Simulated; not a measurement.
# Y2Ru2Sb2O2, a composed functional: a self-consistent calculation at fixed positions

Program: an electronic-structure code (development build), plane waves with its own PAW datasets. The cell is a known structure type with other elements put in, then strained and with its atoms displaced. It was generated, and needn't be a real material.

## Input

Lengths are in Å, energies in eV and positions fractional. Keys for the starting density, mixing and convergence are left out.

```yaml
crystal:
  lattice:
    - [4.223424, 0.071701, 0.001516]
    - [0.071701, 4.004406, 0.02352]
    - [0.00304, 0.047159, 8.214999]
  atoms:
    - { symbol: "Y", position: [0.240982, 0.252084, 0.129427] }
    - { symbol: "Y", position: [0.755385, 0.762593, 0.863794] }
    - { symbol: Ru, position: [0.756699, 0.253558, 0.501467] }
    - { symbol: Ru, position: [0.254823, 0.745842, 0.495319] }
    - { symbol: Sb, position: [0.245938, 0.25023, 0.670359] }
    - { symbol: Sb, position: [0.737971, 0.753604, 0.330515] }
    - { symbol: O, position: [0.744783, 0.253527, 0.003317] }
    - { symbol: O, position: [0.244705, 0.74136, 0.004283] }
kpoints:
  mp_grid: { grid: [3, 3, 1], shift: [0, 0, 0] }
magnetization:
  spin_polarized: false
scf:
  occupations: { method: cold, width: 0.2963 }
hamiltonian:
  pseudopotentials: { kind: paw }
  xc:
    exchange: pbe
    correlation: pbe
    exx: { coeff: 0.152, omega: 0.206 }
basis:
  ecutwfc: 420
```

## Result

The hybrid ran on the mesh above. Its free energy and density were then corrected to a 4×5×3 mesh, by adding the change that a PBE run showed between the two meshes.

- Free energy: -33576.3967 eV per cell, -4197.0496 eV per atom (its zero depends on the PAW datasets)
- Valence electrons: 96
- k-points at the start of the run: 5
- Spin: not polarised

Electrons near each atom are the smooth valence density's integral over a sphere (radii in Å: Y 1.40, Ru 1.40, Sb 1.40, O 0.95). The spheres may overlap, only waves up to 11 Å⁻¹ are summed, and the values aren't ionic charges.

| Atom | Electrons |
|---|---|
| Y 1 | 8.88 |
| Y 2 | 8.81 |
| Ru 3 | 15.58 |
| Ru 4 | 15.58 |
| Sb 5 | 13.63 |
| Sb 6 | 13.66 |
| O 7 | 5.71 |
| O 8 | 5.71 |

Long-wave Fourier components of the smooth valence density, as its integral over the cell times exp(-iG·r), in electrons:

| h k l | d, Å | Re | Im |
|---|---|---|---|
| 0 0 1 | 8.215 | -18.5 | -0.27 |
| 1 0 0 | 4.221 | 0.24 | -0.04 |
| 0 0 2 | 4.107 | 21.7 | -0.03 |
| 0 1 0 | 4.002 | -0.29 | -0.05 |
| 1 0 1 | 3.755 | 8.74 | 0.58 |
| 1 0 -1 | 3.754 | -7.69 | -1.08 |
| 0 1 1 | 3.615 | 9.40 | -0.03 |
| 0 1 -1 | 3.582 | -8.71 | -0.51 |
| 1 1 0 | 2.956 | 0.42 | -0.55 |
| 1 0 2 | 2.944 | -23.9 | -1.21 |
| 1 0 -2 | 2.943 | 24.5 | 0.56 |
| 0 1 2 | 2.883 | -26.0 | 0.28 |
| 1 -1 0 | 2.855 | -0.50 | 2.21 |
| 0 1 -2 | 2.850 | 23.8 | -0.98 |

This state isn't known to be the ground state.
